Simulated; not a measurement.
# S6B2Cs2Na4, r2SCAN: a self-consistent calculation at fixed positions

Program: an electronic-structure code (development build), plane waves with its own PAW datasets. The cell is a known structure type with other elements put in, at an estimated volume. It was generated, and needn't be a real material.

## Input

Lengths are in Å, energies in eV and positions fractional. Keys for the starting density, mixing and convergence are left out.

```yaml
crystal:
  lattice:
    - [6.887435, 0.0, 0.0]
    - [0.0, 6.374338, 0.0]
    - [0.0, 0.0, 6.159027]
  atoms:
    - { symbol: S, position: [0.25, 0.9556, 0.6512] }
    - { symbol: S, position: [0.25, 0.5444, 0.6512] }
    - { symbol: S, position: [0.75, 0.0444, 0.3488] }
    - { symbol: S, position: [0.75, 0.4556, 0.3488] }
    - { symbol: B, position: [0.25, 0.75, 0.7817] }
    - { symbol: B, position: [0.75, 0.25, 0.2183] }
    - { symbol: S, position: [0.25, 0.75, 0.0279] }
    - { symbol: S, position: [0.75, 0.25, 0.9721] }
    - { symbol: Cs, position: [0.75, 0.75, 0.8694] }
    - { symbol: Cs, position: [0.25, 0.25, 0.1306] }
    - { symbol: Na, position: [0.482, 0.75, 0.3581] }
    - { symbol: Na, position: [0.018, 0.75, 0.3581] }
    - { symbol: Na, position: [0.982, 0.25, 0.6419] }
    - { symbol: Na, position: [0.518, 0.25, 0.6419] }
kpoints:
  mp_grid: { grid: [3, 3, 3], shift: [0.0, 0.0, 0.5] }
magnetization:
  spin_polarized: false
scf:
  occupations: { method: methfessel_paxton, width: 0.0382 }
  lower_state_search: "off"
hamiltonian:
  pseudopotentials: { kind: paw }
  xc: r2scan
basis:
  ecutwfc: 500
```

## Result

- Free energy: -23079.9968 eV per cell, -1648.5712 eV per atom (its zero depends on the PAW datasets)
- Energy extrapolated to zero smearing: -23079.9968 eV per cell
- Valence electrons: 96
- k-points at the start of the run: 8
- Spin: not polarised

Electrons near each atom are the smooth valence density's integral over a sphere (radii in Å: S 1.32, B 1.15, Cs 1.40, Na 1.40). The spheres may overlap, only waves up to 11 Å⁻¹ are summed, and the values aren't ionic charges.

| Atom | Electrons |
|---|---|
| S 1 | 5.99 |
| S 2 | 5.99 |
| S 3 | 5.99 |
| S 4 | 5.99 |
| B 5 | 4.99 |
| B 6 | 4.99 |
| S 7 | 6.02 |
| S 8 | 6.02 |
| Cs 9 | 6.73 |
| Cs 10 | 6.73 |
| Na 11 | 8.46 |
| Na 12 | 8.46 |
| Na 13 | 8.46 |
| Na 14 | 8.46 |

Long-wave Fourier components of the smooth valence density, as its integral over the cell times exp(-iG·r), in electrons:

| h k l | d, Å | Re | Im |
|---|---|---|---|
| 0 0 1 | 6.159 | -12.1 | 0.00 |
| 1 1 0 | 4.678 | 10.5 | 0.00 |
| 1 -1 0 | 4.678 | -10.5 | 0.00 |
| 1 0 1 | 4.591 | 6.21 | 0.00 |
| 1 0 -1 | 4.591 | -6.21 | 0.00 |
| 0 1 1 | 4.429 | 9.81 | 0.00 |
| 0 1 -1 | 4.429 | -9.81 | 0.00 |
| 1 1 1 | 3.725 | -2.39 | 0.00 |
| 1 1 -1 | 3.725 | -2.39 | 0.00 |
| 1 -1 1 | 3.725 | 2.39 | 0.00 |
| 1 -1 -1 | 3.725 | 2.39 | 0.00 |
| 2 0 0 | 3.444 | -3.92 | 0.00 |
| 0 2 0 | 3.187 | -32.4 | 0.00 |
| 0 0 2 | 3.079 | -7.11 | 0.00 |

This state isn't known to be the ground state.
